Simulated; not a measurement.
# NiF6PtNb4P4Se4, r2SCAN +U: a self-consistent calculation at fixed positions

Program: an electronic-structure code (development build), plane waves with its own PAW datasets. The cell is a stack of two films. It was generated, and needn't be a real material.

## Input

Lengths are in Å, energies in eV and positions fractional. Keys for the starting density, mixing and convergence are left out.

```yaml
crystal:
  lattice:
    - [5.013169, 0.02228, 0.029718]
    - [-2.482198, 5.403787, 0.004143]
    - [0.075063, 0.043851, 12.591579]
  atoms:
    - { symbol: Ni, position: [0.887269, 0.521778, 0.045219], spin: 2.0 }
    - { symbol: F, position: [0.546885, 0.212287, 0.104149] }
    - { symbol: F, position: [0.175466, 0.463988, 0.118401] }
    - { symbol: F, position: [0.960756, 0.866356, 0.112621] }
    - { symbol: F, position: [0.904653, 0.161419, 0.272086] }
    - { symbol: F, position: [0.265594, 0.910456, 0.26396] }
    - { symbol: F, position: [0.481391, 0.489177, 0.262578] }
    - { symbol: Pt, position: [0.208047, 0.176422, 0.185731] }
    - { symbol: Nb, position: [0.870937, 0.950125, 0.624836], spin: 1.0 }
    - { symbol: Nb, position: [0.757178, 0.796406, 0.950317], spin: 1.0 }
    - { symbol: Nb, position: [0.119972, 0.525972, 0.373088], spin: 1.0 }
    - { symbol: Nb, position: [0.050579, 0.381628, 0.708716], spin: 1.0 }
    - { symbol: P, position: [0.708429, 0.24106, 0.495474] }
    - { symbol: P, position: [0.627838, 0.100799, 0.825098] }
    - { symbol: P, position: [0.266244, 0.240402, 0.510594] }
    - { symbol: P, position: [0.188842, 0.091371, 0.825388] }
    - { symbol: Se, position: [0.269396, 0.788816, 0.593455] }
    - { symbol: Se, position: [0.185641, 0.596416, 0.905699] }
    - { symbol: Se, position: [0.709698, 0.694991, 0.414781] }
    - { symbol: Se, position: [0.627902, 0.539641, 0.730957] }
kpoints:
  mp_grid: { grid: [4, 4, 2], shift: [0.0, 0.5, 0.0] }
magnetization:
  spin_polarized: true
scf:
  occupations: { method: fermi_dirac }
hamiltonian:
  pseudopotentials: { kind: paw }
  xc: r2scan
  hubbard:
    projectors: all-electron-ortho-atomic
    sites: [{ species: Nb, l: d, u: 2.93, j: 0.79 }]
total_charge: -2
basis:
  ecutwfc: 500
```

## Result

- Free energy: -66411.8188 eV per cell, -3320.5909 eV per atom (its zero depends on the PAW datasets)
- Energy extrapolated to zero smearing: -66411.7068 eV per cell
- Valence electrons: 216
- k-points at the start of the run: 16
- Spin: collinear

Electrons near each atom are the smooth valence density's integral over a sphere (radii in Å: Ni 1.38, F 0.96, Pt 1.40, Nb 1.40, P 1.39, Se 1.40). The spheres may overlap, only waves up to 11 Å⁻¹ are summed, and the values aren't ionic charges. The spin moments are the program's own, from other spheres that don't overlap.

| Atom | Electrons | Spin moment, μB |
|---|---|---|
| Ni 1 | 18.10 | -0.59 |
| F 2 | 6.79 | 0.00 |
| F 3 | 6.81 | 0.02 |
| F 4 | 6.79 | 0.05 |
| F 5 | 6.83 | 0.01 |
| F 6 | 6.75 | 0.04 |
| F 7 | 6.76 | 0.08 |
| Pt 8 | 17.76 | 0.36 |
| Nb 9 | 11.50 | -0.22 |
| Nb 10 | 11.31 | 1.10 |
| Nb 11 | 11.12 | 1.12 |
| Nb 12 | 11.53 | 0.28 |
| P 13 | 4.64 | -0.06 |
| P 14 | 4.73 | -0.08 |
| P 15 | 4.72 | -0.05 |
| P 16 | 4.74 | -0.04 |
| Se 17 | 15.28 | -0.01 |
| Se 18 | 15.31 | -0.07 |
| Se 19 | 15.10 | -0.13 |
| Se 20 | 15.32 | -0.04 |

Long-wave Fourier components of the smooth valence density, as its integral over the cell times exp(-iG·r), in electrons:

| h k l | d, Å | Re | Im |
|---|---|---|---|
| 0 0 1 | 12.591 | 8.18 | -5.70 |
| 0 0 2 | 6.295 | -6.63 | -19.4 |
| 0 1 0 | 5.415 | -32.3 | 17.8 |
| 0 1 1 | 4.987 | -30.7 | -14.7 |
| 0 1 -1 | 4.962 | 4.70 | -2.19 |
| 1 0 0 | 4.564 | 28.6 | -5.79 |
| 1 -1 0 | 4.534 | 10.6 | -0.59 |
| 1 0 1 | 4.310 | 1.77 | -4.05 |
| 1 -1 1 | 4.276 | -15.7 | -23.8 |
| 1 0 -1 | 4.272 | 25.2 | 5.55 |
| 1 -1 -1 | 4.255 | 2.71 | -0.62 |
| 0 0 3 | 4.197 | 11.3 | -4.01 |
| 0 1 2 | 4.119 | -24.7 | 12.9 |
| 0 1 -2 | 4.091 | 12.4 | 46.5 |

This state isn't known to be the ground state.
